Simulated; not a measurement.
# Ba2O6Sn2, r2SCAN: a self-consistent calculation at fixed positions

Program: an electronic-structure code (development build), plane waves with its own PAW datasets. The cell is a known structure type with other elements put in, at an estimated volume. It was generated, and needn't be a real material.

## Input

Lengths are in Å, energies in eV and positions fractional. Keys for the starting density, mixing and convergence are left out.

```yaml
crystal:
  lattice:
    - [-2.966858, 4.186298, 2.994517]
    - [5.933717, 0.0, 0.0]
    - [2.966858, 4.186298, -2.994517]
  atoms:
    - { symbol: Ba, position: [0.2467, 0.9967, 0.2533] }
    - { symbol: Ba, position: [0.7533, 0.0033, 0.7467] }
    - { symbol: O, position: [0.2187, 0.5, 0.7187] }
    - { symbol: O, position: [0.7813, 0.0, 0.2813] }
    - { symbol: O, position: [0.7813, 0.5, 0.2813] }
    - { symbol: O, position: [0.2187, 0.0, 0.7187] }
    - { symbol: O, position: [0.6953, 0.4453, 0.8047] }
    - { symbol: O, position: [0.3047, 0.5547, 0.1953] }
    - { symbol: Sn, position: [0.5, 0.5, 0.5] }
    - { symbol: Sn, position: [0.0, 0.5, 0.0] }
kpoints:
  mp_grid: { grid: [4, 4, 4], shift: [0.0, 0.0, 0.0] }
magnetization:
  spin_polarized: false
scf:
  occupations: { method: fermi_dirac, width: 0.0191 }
  lower_state_search: "off"
hamiltonian:
  pseudopotentials: { kind: paw }
  xc: r2scan
basis:
  ecutwfc: 500
```

## Result

- Free energy: -27426.3581 eV per cell, -2742.6358 eV per atom (its zero depends on the PAW datasets)
- Energy extrapolated to zero smearing: -27426.3581 eV per cell
- Valence electrons: 84
- k-points at the start of the run: 18
- Spin: not polarised

Electrons near each atom are the smooth valence density's integral over a sphere (radii in Å: Ba 1.40, O 0.95, Sn 1.40). The spheres may overlap, only waves up to 11 Å⁻¹ are summed, and the values aren't ionic charges.

| Atom | Electrons |
|---|---|
| Ba 1 | 7.38 |
| Ba 2 | 7.38 |
| O 3 | 5.71 |
| O 4 | 5.71 |
| O 5 | 5.71 |
| O 6 | 5.71 |
| O 7 | 5.71 |
| O 8 | 5.71 |
| Sn 9 | 12.39 |
| Sn 10 | 12.39 |

Long-wave Fourier components of the smooth valence density, as the integral over the cell of the density times exp(-iG·r), in electrons:

| h k l | d, Å | Re | Im |
|---|---|---|---|
| 1 0 0 | 4.871 | 0.86 | 0.00 |
| 0 0 1 | 4.871 | -0.86 | 0.00 |
| 1 -1 -1 | 4.215 | -19.0 | 0.00 |
| 0 1 0 | 4.215 | -19.0 | 0.00 |
| 1 0 1 | 4.186 | 18.0 | 0.00 |
| 1 0 -1 | 2.994 | 11.6 | 0.00 |
| 2 -1 0 | 2.970 | -14.1 | 0.00 |
| 0 1 2 | 2.970 | -14.1 | 0.00 |
| 1 1 1 | 2.970 | -14.1 | 0.00 |
| 1 -1 1 | 2.970 | -14.1 | 0.00 |
| 1 -2 -1 | 2.967 | 13.5 | 0.00 |
| 0 1 -1 | 2.547 | -5.31 | 0.00 |
| 1 1 0 | 2.547 | 5.31 | 0.00 |
| 1 -1 -2 | 2.547 | -5.31 | 0.00 |

This state isn't known to be the ground state.
